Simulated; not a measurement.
# Ba2O6NaOs, r2SCAN: a self-consistent calculation at fixed positions

Program: an electronic-structure code (development build), plane waves with its own PAW datasets. The cell is strained, with displaced atoms. It was generated, and needn't be a real material. It carries a charge of +2 e.

## Input

Lengths are in Å, energies in eV and positions fractional. Keys for the starting density, mixing and convergence are left out.

```yaml
crystal:
  lattice:
    - [-0.00499, 4.159166, 4.171]
    - [4.154618, -0.001141, 4.167151]
    - [4.159949, 4.160648, -0.006472]
  atoms:
    - { symbol: Ba, position: [0.249212, 0.256883, 0.266985] }
    - { symbol: Ba, position: [0.750022, 0.768866, 0.745253] }
    - { symbol: O, position: [0.763481, 0.207305, 0.24965] }
    - { symbol: O, position: [0.226706, 0.76462, 0.202473] }
    - { symbol: O, position: [0.205402, 0.769002, 0.779692] }
    - { symbol: O, position: [0.774779, 0.221579, 0.767348] }
    - { symbol: O, position: [0.205399, 0.204237, 0.777662] }
    - { symbol: O, position: [0.750996, 0.748789, 0.231601] }
    - { symbol: Na, position: [0.512141, 0.484612, 0.507024] }
    - { symbol: Os, position: [0.985632, 0.972041, 0.040491] }
kpoints:
  mp_grid: { grid: [4, 4, 4], shift: [0.5, 0.5, 0.5] }
magnetization:
  spin_polarized: false
scf:
  occupations: { method: gaussian, width: 0.0674 }
  lower_state_search: "off"
hamiltonian:
  pseudopotentials: { kind: paw }
  xc: r2scan
total_charge: 2
basis:
  ecutwfc: 500
```

## Result

- Free energy: -28249.5999 eV per cell, -2824.9600 eV per atom (its zero depends on the PAW datasets)
- Energy extrapolated to zero smearing: -28249.5863 eV per cell
- Valence electrons: 79
- k-points at the start of the run: 32
- Spin: not polarised

Electrons near each atom are the smooth valence density's integral over a sphere (radii in Å: Ba 1.40, O 0.95, Na 1.40, Os 1.40). The spheres may overlap, only waves up to 11 Å⁻¹ are summed, and the values aren't ionic charges.

| Atom | Electrons |
|---|---|
| Ba 1 | 7.26 |
| Ba 2 | 7.26 |
| O 3 | 5.65 |
| O 4 | 5.79 |
| O 5 | 5.58 |
| O 6 | 5.53 |
| O 7 | 5.59 |
| O 8 | 5.60 |
| Na 9 | 8.58 |
| Os 10 | 16.12 |

Long-wave Fourier components of the smooth valence density, as the integral over the cell of the density times exp(-iG·r), in electrons:

| h k l | d, Å | Re | Im |
|---|---|---|---|
| 0 0 1 | 4.814 | 7.82 | -2.49 |
| 1 0 0 | 4.811 | 9.43 | 2.16 |
| 0 1 0 | 4.805 | 9.64 | 1.72 |
| 1 1 1 | 4.803 | 9.55 | 1.19 |
| 1 1 0 | 4.172 | 18.5 | 3.32 |
| 1 0 1 | 4.160 | 18.7 | -2.02 |
| 0 1 1 | 4.160 | 18.4 | 3.64 |
| 1 0 -1 | 2.950 | 13.3 | -0.95 |
| 0 1 -1 | 2.947 | 12.9 | 4.63 |
| 2 1 1 | 2.945 | 14.4 | -3.31 |
| 1 2 1 | 2.942 | 14.0 | -2.33 |
| 1 1 2 | 2.942 | 13.5 | -3.28 |
| 1 -1 0 | 2.942 | 13.8 | -1.21 |
| 1 1 -1 | 2.517 | -0.53 | 2.26 |

This state isn't known to be the ground state.
